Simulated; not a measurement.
# Er2Br2O2, r2SCAN50: a self-consistent calculation at fixed positions

Program: an electronic-structure code (development build), plane waves with its own PAW datasets. The cell is a known structure type with other elements put in, at an estimated volume. It was generated, and needn't be a real material.

## Input

Lengths are in Å, energies in eV and positions fractional. Keys for the starting density, mixing and convergence are left out.

```yaml
crystal:
  lattice:
    - [3.817004, 0.0, 0.0]
    - [0.0, 3.817004, 0.0]
    - [0.0, 0.0, 8.470289]
  atoms:
    - { symbol: Er, position: [0.75, 0.75, 0.36724], spin: 3.0 }
    - { symbol: Er, position: [0.25, 0.25, 0.63276], spin: -3.0 }
    - { symbol: Br, position: [0.25, 0.25, 0.1718] }
    - { symbol: Br, position: [0.75, 0.75, 0.8282] }
    - { symbol: O, position: [0.75, 0.25, 0.5] }
    - { symbol: O, position: [0.25, 0.75, 0.5] }
kpoints:
  mp_grid: { grid: [5, 5, 2], shift: [0, 0, 0] }
magnetization:
  spin_polarized: true
scf:
  occupations: { method: fermi_dirac }
hamiltonian:
  pseudopotentials: { kind: paw }
  xc: r2scan50
basis:
  ecutwfc: 500
```

## Result

- Free energy: -30917.4348 eV per cell, -5152.9058 eV per atom (its zero depends on the PAW datasets)
- Energy extrapolated to zero smearing: -30917.4348 eV per cell
- Valence electrons: 70
- k-points at the start of the run: 12
- Spin: collinear
- Total spin moment of the cell: about 0.0 μB

Electrons near each atom are the smooth valence density's integral over a sphere (radii in Å: Er 1.40, Br 1.40, O 0.95). The spheres may overlap, only waves up to 11 Å⁻¹ are summed, and the values aren't ionic charges. The spin moments are the program's own, from other spheres that don't overlap.

| Atom | Electrons | Spin moment, μB |
|---|---|---|
| Er 1 | 19.86 | 2.99 |
| Er 2 | 19.86 | -2.99 |
| Br 3 | 6.15 | -0.01 |
| Br 4 | 6.15 | 0.01 |
| O 5 | 5.88 | 0.00 |
| O 6 | 5.88 | 0.00 |

Long-wave Fourier components of the smooth valence density, as its integral over the cell times exp(-iG·r), in electrons:

| h k l | d, Å | Re | Im |
|---|---|---|---|
| 0 0 1 | 8.470 | -33.2 | 0.00 |
| 0 0 2 | 4.235 | 2.55 | 0.00 |
| 0 1 1 | 3.480 | 16.6 | 0.00 |
| 0 1 -1 | 3.480 | -16.5 | 0.00 |
| 1 0 1 | 3.480 | 16.6 | 0.00 |
| 1 0 -1 | 3.480 | -16.5 | 0.00 |
| 0 1 2 | 2.835 | -31.8 | 0.00 |
| 0 1 -2 | 2.835 | 31.8 | 0.00 |
| 1 0 2 | 2.835 | -31.8 | 0.00 |
| 1 0 -2 | 2.835 | 31.8 | 0.00 |
| 0 0 3 | 2.823 | 8.35 | 0.00 |
| 1 1 0 | 2.699 | -22.6 | 0.00 |
| 1 -1 0 | 2.699 | 22.6 | 0.00 |
| 1 1 1 | 2.572 | 7.15 | 0.00 |

This state isn't known to be the ground state. A hybrid can settle in a wrong state on a partly filled d or f shell, so these values are doubtful.
